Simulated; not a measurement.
# P4Ir4Ba2, LDA: a self-consistent calculation at fixed positions

Program: an electronic-structure code (development build), plane waves with its own PAW datasets. The cell is strained, with displaced atoms. It was generated, and needn't be a real material.

## Input

Lengths are in Å, energies in eV and positions fractional. Keys for the starting density, mixing and convergence are left out.

```yaml
crystal:
  lattice:
    - [0.005532, 7.95997, 0.016178]
    - [3.977087, 0.002766, -0.002358]
    - [1.993683, 1.97849, -6.305141]
  atoms:
    - { symbol: P, position: [0.183006, 0.355321, 0.249911] }
    - { symbol: P, position: [0.655346, 0.392375, 0.295829] }
    - { symbol: P, position: [0.32828, 0.657187, 0.693946] }
    - { symbol: P, position: [0.851353, 0.690517, 0.685631] }
    - { symbol: Ir, position: [0.392199, 0.26446, 0.499535] }
    - { symbol: Ir, position: [0.905418, 0.284997, 0.454041] }
    - { symbol: Ir, position: [0.129127, 0.74084, 0.519608] }
    - { symbol: Ir, position: [0.625834, 0.72744, 0.49949] }
    - { symbol: Ba, position: [0.030514, 0.048699, 0.959727] }
    - { symbol: Ba, position: [0.473965, 0.95369, 0.005127] }
kpoints:
  mp_grid: { grid: [3, 5, 3], shift: [0.0, 0.0, 0.0] }
magnetization:
  spin_polarized: true
  magnetic_field: 145.22
scf:
  occupations: { method: fermi_dirac, width: 0.0191 }
hamiltonian:
  pseudopotentials: { kind: paw }
  xc: lda
basis:
  ecutwfc: 420
```

## Result

- Free energy: -61123.5014 eV per cell, -6112.3501 eV per atom (its zero depends on the PAW datasets)
- Energy extrapolated to zero smearing: -61123.4980 eV per cell
- Valence electrons: 108
- k-points at the start of the run: 23
- Spin: collinear, with every site's spin moment under 0.01 μB

Electrons near each atom are the smooth valence density's integral over a sphere (radii in Å: P 1.39, Ir 1.40, Ba 1.40). The spheres may overlap, only waves up to 11 Å⁻¹ are summed, and the values aren't ionic charges.

| Atom | Electrons |
|---|---|
| P 1 | 4.85 |
| P 2 | 5.43 |
| P 3 | 5.42 |
| P 4 | 5.11 |
| Ir 5 | 16.46 |
| Ir 6 | 16.21 |
| Ir 7 | 16.39 |
| Ir 8 | 16.33 |
| Ba 9 | 7.43 |
| Ba 10 | 7.42 |

Long-wave Fourier components of the smooth valence density, as its integral over the cell times exp(-iG·r), in electrons:

| h k l | d, Å | Re | Im |
|---|---|---|---|
| 1 0 0 | 7.600 | 0.39 | -4.89 |
| 0 0 1 | 6.308 | -48.2 | -1.26 |
| 1 0 1 | 5.770 | 3.98 | -1.26 |
| 1 0 -1 | 4.270 | -3.25 | -1.83 |
| 2 0 0 | 3.800 | 10.6 | -1.11 |
| 0 1 1 | 3.794 | 4.26 | 1.18 |
| 0 1 0 | 3.792 | -2.93 | 1.06 |
| 2 0 1 | 3.791 | 0.35 | 0.53 |
| 1 1 1 | 3.524 | -3.83 | -1.47 |
| 1 -1 0 | 3.519 | 1.19 | -0.07 |
| 1 1 0 | 3.279 | -1.17 | -4.81 |
| 1 0 2 | 3.279 | -7.69 | 1.96 |
| 1 -1 -1 | 3.279 | -3.28 | 1.25 |
| 0 0 2 | 3.154 | 39.8 | 3.10 |

This state isn't known to be the ground state.
